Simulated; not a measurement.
# Ir2P4, a composed functional: a self-consistent calculation at fixed positions

Program: an electronic-structure code (development build), plane waves with its own PAW datasets. The cell is a known structure type with other elements put in, then strained and with its atoms displaced. It was generated, and needn't be a real material.

## Input

Lengths are in Å, energies in eV and positions fractional. Keys for the starting density, mixing and convergence are left out.

```yaml
crystal:
  lattice:
    - [5.480936, -0.107023, -0.034589]
    - [-0.107023, 5.667899, -0.06636]
    - [-0.024471, -0.046949, 3.90723]
  atoms:
    - { symbol: Ir, position: [0.022893, 0.973928, 0.033638] }
    - { symbol: Ir, position: [0.470581, 0.518849, 0.566002] }
    - { symbol: P, position: [0.293931, 0.286542, 0.90227] }
    - { symbol: P, position: [0.151622, 0.823916, 0.49766] }
    - { symbol: P, position: [0.601642, 0.739915, 0.030322] }
    - { symbol: P, position: [0.823171, 0.205546, 0.526243] }
kpoints:
  mp_grid: { grid: [2, 2, 3], shift: [0, 0, 0] }
magnetization:
  spin_polarized: false
scf:
  occupations: { method: gaussian, width: 0.075 }
hamiltonian:
  pseudopotentials: { kind: paw }
  xc:
    exchange: hjs_pbesol
    correlation: pbesol
    exx: { coeff: 0.181, omega: 0.166 }
basis:
  ecutwfc: 420
```

## Result

The hybrid ran on the mesh above. Its free energy and density were then corrected to a 4×3×5 mesh, by adding the change that a PBEsol run showed between the two meshes.

- Free energy: -26624.0708 eV per cell, -4437.3451 eV per atom (its zero depends on the PAW datasets)
- Valence electrons: 54
- k-points at the start of the run: 8
- Spin: not polarised

Electrons near each atom are the smooth valence density's integral over a sphere (radii in Å: Ir 1.40, P 1.39). The spheres may overlap, only waves up to 11 Å⁻¹ are summed, and the values aren't ionic charges.

| Atom | Electrons |
|---|---|
| Ir 1 | 16.28 |
| Ir 2 | 16.25 |
| P 3 | 4.78 |
| P 4 | 4.82 |
| P 5 | 4.42 |
| P 6 | 4.16 |

Long-wave Fourier components of the smooth valence density, as its integral over the cell times exp(-iG·r), in electrons:

| h k l | d, Å | Re | Im |
|---|---|---|---|
| 0 1 0 | 5.663 | 1.48 | 3.92 |
| 1 0 0 | 5.478 | -0.06 | -5.66 |
| 1 -1 0 | 4.016 | 24.8 | 1.38 |
| 0 0 1 | 3.906 | 0.29 | 3.76 |
| 1 1 0 | 3.864 | 25.7 | 0.05 |
| 0 1 -1 | 3.252 | 16.5 | 7.84 |
| 1 0 -1 | 3.200 | 14.3 | 6.08 |
| 0 1 1 | 3.180 | 19.4 | -5.57 |
| 1 0 1 | 3.161 | 17.0 | -6.49 |
| 0 2 0 | 2.832 | 13.1 | 1.72 |
| 1 -1 1 | 2.810 | 2.52 | -1.79 |
| 1 -1 -1 | 2.790 | 5.88 | -6.25 |
| 1 1 -1 | 2.783 | -2.88 | -2.43 |
| 2 0 0 | 2.739 | 15.0 | -0.07 |

This state isn't known to be the ground state.
